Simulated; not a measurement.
# Se2TbRb, r2SCAN +U with spin-orbit coupling: a self-consistent calculation at fixed positions

Program: an electronic-structure code (development build), plane waves with its own PAW datasets. The cell is strained, with displaced atoms. It was generated, and needn't be a real material.

## Input

Lengths are in Å, energies in eV and positions fractional. Keys for the starting density, mixing and convergence are left out.

```yaml
crystal:
  lattice:
    - [1.984685, 3.433424, -0.16752]
    - [-2.214268, 3.565973, -0.067559]
    - [-0.110072, -2.586489, 7.624952]
  atoms:
    - { symbol: Se, position: [0.241684, 0.228808, 0.699028] }
    - { symbol: Se, position: [0.733707, 0.785596, 0.301008] }
    - { symbol: Tb, position: [0.491686, 0.498509, 0.506272], spin: 6, spin_axis: [0.50001, 0.86499, -0.0422] }
    - { symbol: Rb, position: [0.979847, 0.007893, 0.997311] }
kpoints:
  mp_grid: { grid: [5, 5, 3], shift: [0.5, 0.5, 0.5] }
magnetization:
  noncollinear: true
  spin_orbit: true
scf:
  occupations: { method: fermi_dirac }
hamiltonian:
  pseudopotentials: { kind: paw_fr }
  xc: r2scan
  hubbard:
    projectors: all-electron-ortho-atomic
    sites: [{ species: Tb, l: f, u_eff: 6.34 }]
basis:
  ecutwfc: 500
```

## Result

- Free energy: -24168.2772 eV per cell, -6042.0693 eV per atom (its zero depends on the PAW datasets)
- Energy extrapolated to zero smearing: -24168.2772 eV per cell
- Valence electrons: 60
- k-points at the start of the run: 75
- Spin: spinor wavefunctions
- Total spin moment of the cell: about (3.0, 5.2, -0.2) μB

Electrons near each atom are the smooth valence density's integral over a sphere (radii in Å: Se 1.40, Tb 1.40, Rb 1.40). The spheres may overlap, only waves up to 11 Å⁻¹ are summed, and the values aren't ionic charges. The spin moments are the program's own, under a smooth weight round each atom that overlaps its neighbours', so an atom can show some of a neighbour's spin and they needn't add up to the total.

| Atom | Electrons | Spin moment (x, y, z), μB |
|---|---|---|
| Se 1 | 15.27 | -0.01, -0.02, 0.00 |
| Se 2 | 15.22 | -0.01, -0.02, 0.00 |
| Tb 3 | 16.69 | 2.90, 5.01, -0.24 |
| Rb 4 | 7.52 | 0.00, 0.00, 0.00 |

Eigenvalues of the Hubbard occupation matrices (spin and orbital together):

- Tb 3 4f: 0.00 0.00 0.00 0.01 0.01 0.01 0.99 0.99 0.99 0.99 1.00 1.00 1.00 1.00

Long-wave Fourier components of the smooth valence density, as its integral over the cell times exp(-iG·r), in electrons:

| h k l | d, Å | Re | Im |
|---|---|---|---|
| 0 0 1 | 7.526 | -18.9 | 0.78 |
| 0 0 2 | 3.763 | -1.49 | -0.86 |
| 0 1 0 | 3.658 | -3.51 | -0.59 |
| 0 1 -1 | 3.508 | -6.16 | 1.37 |
| 1 1 -1 | 3.484 | -3.65 | -0.85 |
| 1 0 -1 | 3.409 | -4.98 | -0.05 |
| 1 0 0 | 3.409 | -8.25 | -0.09 |
| 1 1 0 | 3.269 | -6.07 | 0.38 |
| 0 1 1 | 3.108 | 35.9 | -1.39 |
| 1 1 -2 | 3.064 | 35.5 | 2.44 |
| 1 0 -2 | 2.872 | 6.04 | -0.06 |
| 1 0 1 | 2.870 | 35.2 | 2.28 |
| 0 1 -2 | 2.850 | 2.38 | -1.72 |
| 1 1 1 | 2.672 | 2.30 | 0.38 |

This state isn't known to be the ground state. An open f shell has many self-consistent states, and a run often ends in a higher one.
